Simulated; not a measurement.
# SmScP2I8, PBE: a self-consistent calculation at fixed positions

Program: an electronic-structure code (development build), plane waves with its own PAW datasets. The cell is a crystal's, with a point defect. It was generated, and needn't be a real material.

## Input

Lengths are in Å, energies in eV and positions fractional. Keys for the starting density, mixing and convergence are left out.

```yaml
crystal:
  lattice:
    - [-4.652318, 4.686683, 4.216868]
    - [4.642533, -4.556715, 4.058219]
    - [4.72894, 4.633337, -4.069327]
  atoms:
    - { symbol: Sm, position: [0.866148, 0.117073, 0.745426] }
    - { symbol: Sc, position: [0.124429, 0.881148, 0.260302] }
    - { symbol: P, position: [0.631919, 0.375168, 0.259878] }
    - { symbol: P, position: [0.354909, 0.625796, 0.749303] }
    - { symbol: I, position: [0.644659, 0.213346, 0.436739] }
    - { symbol: I, position: [0.217432, 0.281873, 0.583579] }
    - { symbol: I, position: [0.271441, 0.168078, 0.079935] }
    - { symbol: I, position: [0.198115, 0.642117, 0.927613] }
    - { symbol: I, position: [0.344474, 0.766695, 0.56145] }
    - { symbol: I, position: [0.784885, 0.344444, 0.067405] }
    - { symbol: I, position: [0.722648, 0.794407, 0.924039] }
    - { symbol: I, position: [0.791726, 0.707689, 0.421336] }
kpoints:
  mp_grid: { grid: [3, 3, 3], shift: [0.5, 0.5, 0.5] }
magnetization:
  spin_polarized: false
scf:
  occupations: { method: fermi_dirac }
  lower_state_search: "off"
hamiltonian:
  pseudopotentials: { kind: paw }
  xc: pbe
basis:
  ecutwfc: 420
```

## Result

- Free energy: -71978.4543 eV per cell, -5998.2045 eV per atom (its zero depends on the PAW datasets)
- Energy extrapolated to zero smearing: -71977.9047 eV per cell
- Valence electrons: 173
- k-points at the start of the run: 14
- Spin: not polarised

Electrons near each atom are the smooth valence density's integral over a sphere (radii in Å: Sm 1.40, Sc 1.40, P 1.39, I 1.40). The spheres may overlap, only waves up to 11 Å⁻¹ are summed, and the values aren't ionic charges.

| Atom | Electrons |
|---|---|
| Sm 1 | 13.82 |
| Sc 2 | 9.47 |
| P 3 | 6.25 |
| P 4 | 6.25 |
| I 5 | 15.47 |
| I 6 | 15.37 |
| I 7 | 15.32 |
| I 8 | 15.40 |
| I 9 | 15.50 |
| I 10 | 15.36 |
| I 11 | 15.28 |
| I 12 | 15.46 |

Long-wave Fourier components of the smooth valence density, as its integral over the cell times exp(-iG·r), in electrons:

| h k l | d, Å | Re | Im |
|---|---|---|---|
| 0 0 1 | 6.662 | -1.47 | 4.58 |
| 1 -1 0 | 6.553 | -3.03 | 0.44 |
| 1 0 0 | 6.285 | 3.54 | 2.82 |
| 1 0 -1 | 6.210 | 1.92 | -1.96 |
| 0 1 0 | 6.193 | 3.26 | -2.01 |
| 0 1 -1 | 6.091 | 5.06 | -0.25 |
| 1 -1 -1 | 4.685 | 46.4 | -1.38 |
| 1 -1 1 | 4.658 | -48.8 | -0.91 |
| 1 1 -1 | 4.136 | 3.74 | -5.90 |
| 1 0 1 | 3.786 | 18.5 | 3.48 |
| 0 1 1 | 3.773 | -11.6 | 0.36 |
| 2 -1 0 | 3.749 | 14.4 | 1.89 |
| 2 -1 -1 | 3.740 | -20.5 | 5.24 |
| 1 0 -2 | 3.737 | 20.5 | -1.88 |

This state isn't known to be the ground state.
